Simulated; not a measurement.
# CdIn2, PBE with spin-orbit coupling: a self-consistent calculation at fixed positions

Program: an electronic-structure code (development build), plane waves with its own PAW datasets. The cell is a known structure type with other elements put in, at an estimated volume. It was generated, and needn't be a real material.

## Input

Lengths are in Å, energies in eV and positions fractional. Keys for the starting density, mixing and convergence are left out.

```yaml
crystal:
  lattice:
    - [1.152363, -1.67795, -3.31278]
    - [0.0, 2.035545, -3.31278]
    - [5.407205, 1.67795, 3.31278]
  atoms:
    - { symbol: Cd, position: [0.0, 0.0, 0.0] }
    - { symbol: In, position: [0.25, 0.25, 0.75] }
    - { symbol: In, position: [0.75, 0.75, 0.25] }
kpoints:
  mp_grid: { grid: [5, 5, 3], shift: [0.0, 0.0, 0.5] }
magnetization:
  noncollinear: true
  spin_orbit: true
scf:
  occupations: { method: gaussian, width: 0.266 }
hamiltonian:
  pseudopotentials: { kind: paw_fr }
  xc: pbe
basis:
  ecutwfc: 420
```

## Result

- Free energy: -19455.4589 eV per cell, -6485.1530 eV per atom (its zero depends on the PAW datasets)
- Energy extrapolated to zero smearing: -19455.4451 eV per cell
- Valence electrons: 46
- k-points at the start of the run: 24
- Spin: spinor wavefunctions, with every site's spin moment under 0.01 μB

Electrons near each atom are the smooth valence density's integral over a sphere (radii in Å: Cd 1.40, In 1.40). The spheres may overlap, only waves up to 11 Å⁻¹ are summed, and the values aren't ionic charges.

| Atom | Electrons |
|---|---|
| Cd 1 | 19.04 |
| In 2 | 11.45 |
| In 3 | 11.45 |

Long-wave Fourier components of the smooth valence density, as its integral over the cell times exp(-iG·r), in electrons:

| h k l | d, Å | Re | Im |
|---|---|---|---|
| 0 0 1 | 6.163 | 17.9 | 0.00 |
| 0 1 0 | 3.313 | 14.3 | 0.00 |
| 1 1 -1 | 3.313 | 14.3 | 0.00 |
| 1 0 0 | 3.313 | 14.3 | 0.00 |
| 0 1 -1 | 3.164 | -1.81 | 0.00 |
| 1 1 0 | 3.164 | -1.81 | 0.00 |
| 1 0 -1 | 3.164 | -1.81 | 0.00 |
| 0 0 2 | 3.082 | -1.74 | 0.00 |
| 0 1 1 | 2.722 | 26.2 | 0.00 |
| 1 0 1 | 2.722 | 26.2 | 0.00 |
| 1 1 -2 | 2.722 | 26.2 | 0.00 |
| 0 1 -2 | 2.490 | 11.5 | 0.00 |
| 1 0 -2 | 2.490 | 11.5 | 0.00 |
| 1 1 1 | 2.490 | 11.5 | 0.00 |

This state isn't known to be the ground state.
